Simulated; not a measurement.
# Ho3TmBi2F6Br2, r2SCAN: a self-consistent calculation at fixed positions

Program: an electronic-structure code (development build), plane waves with its own PAW datasets. The cell is a stack of two films. It was generated, and needn't be a real material.

## Input

Lengths are in Å, energies in eV and positions fractional. Keys for the starting density, mixing and convergence are left out.

```yaml
crystal:
  lattice:
    - [4.821087, 0.00794, 0.045446]
    - [-1.959103, 8.755682, -0.11473]
    - [0.0785, -0.093393, 8.213005]
  atoms:
    - { symbol: Ho, position: [0.294588, 0.726135, 0.397331] }
    - { symbol: Ho, position: [0.950706, 0.029488, 0.41739] }
    - { symbol: Ho, position: [0.813384, 0.764573, 0.150238] }
    - { symbol: Tm, position: [0.617014, 0.374765, 0.410384] }
    - { symbol: Bi, position: [0.448615, 0.034362, 0.188328] }
    - { symbol: Bi, position: [0.17203, 0.490216, 0.113886] }
    - { symbol: F, position: [0.341599, 0.912778, 0.652871] }
    - { symbol: F, position: [0.515637, 0.491912, 0.747303] }
    - { symbol: F, position: [0.735904, 0.868114, 0.91525] }
    - { symbol: F, position: [0.008149, 0.183492, 0.673228] }
    - { symbol: F, position: [0.11289, 0.707091, 0.820508] }
    - { symbol: F, position: [0.572318, 0.20748, 0.833674] }
    - { symbol: Br, position: [0.038301, 0.899701, 0.771361] }
    - { symbol: Br, position: [0.755621, 0.353441, 0.706796] }
kpoints:
  mp_grid: { grid: [4, 2, 3], shift: [0.5, 0.5, 0.5] }
magnetization:
  spin_polarized: false
scf:
  occupations: { method: fermi_dirac, width: 0.0355 }
  lower_state_search: standard
hamiltonian:
  pseudopotentials: { kind: paw }
  xc: r2scan
basis:
  ecutwfc: 500
```

## Result

- Free energy: -82165.1755 eV per cell, -5868.9411 eV per atom (its zero depends on the PAW datasets)
- Energy extrapolated to zero smearing: -82165.0007 eV per cell
- Valence electrons: 172
- k-points at the start of the run: 12
- Spin: not polarised

Electrons near each atom are the smooth valence density's integral over a sphere (radii in Å: Ho 1.40, Tm 1.40, Bi 1.40, F 0.96, Br 1.40). The spheres may overlap, only waves up to 11 Å⁻¹ are summed, and the values aren't ionic charges.

| Atom | Electrons |
|---|---|
| Ho 1 | 18.91 |
| Ho 2 | 18.90 |
| Ho 3 | 18.92 |
| Tm 4 | 20.84 |
| Bi 5 | 12.98 |
| Bi 6 | 12.84 |
| F 7 | 6.81 |
| F 8 | 6.66 |
| F 9 | 6.78 |
| F 10 | 6.65 |
| F 11 | 6.69 |
| F 12 | 6.73 |
| Br 13 | 7.11 |
| Br 14 | 6.73 |

Long-wave Fourier components of the smooth valence density, as its integral over the cell times exp(-iG·r), in electrons:

| h k l | d, Å | Re | Im |
|---|---|---|---|
| 0 1 0 | 8.757 | 10.1 | 16.8 |
| 0 0 1 | 8.210 | -19.3 | -24.3 |
| 0 1 -1 | 6.058 | -18.6 | 16.2 |
| 0 1 1 | 5.924 | 10.5 | 15.4 |
| 1 0 0 | 4.706 | -1.64 | 7.19 |
| 1 -1 0 | 4.579 | -0.34 | -12.3 |
| 0 2 0 | 4.379 | -2.18 | 17.2 |
| 1 0 1 | 4.107 | 5.25 | 7.84 |
| 0 0 2 | 4.105 | -14.4 | 16.6 |
| 1 0 -1 | 4.059 | 1.94 | 1.69 |
| 1 -1 1 | 4.043 | 7.00 | 2.63 |
| 1 -1 -1 | 3.958 | -0.27 | 7.65 |
| 0 2 -1 | 3.900 | -0.88 | 0.54 |
| 0 2 1 | 3.828 | -5.94 | -10.1 |

This state isn't known to be the ground state.
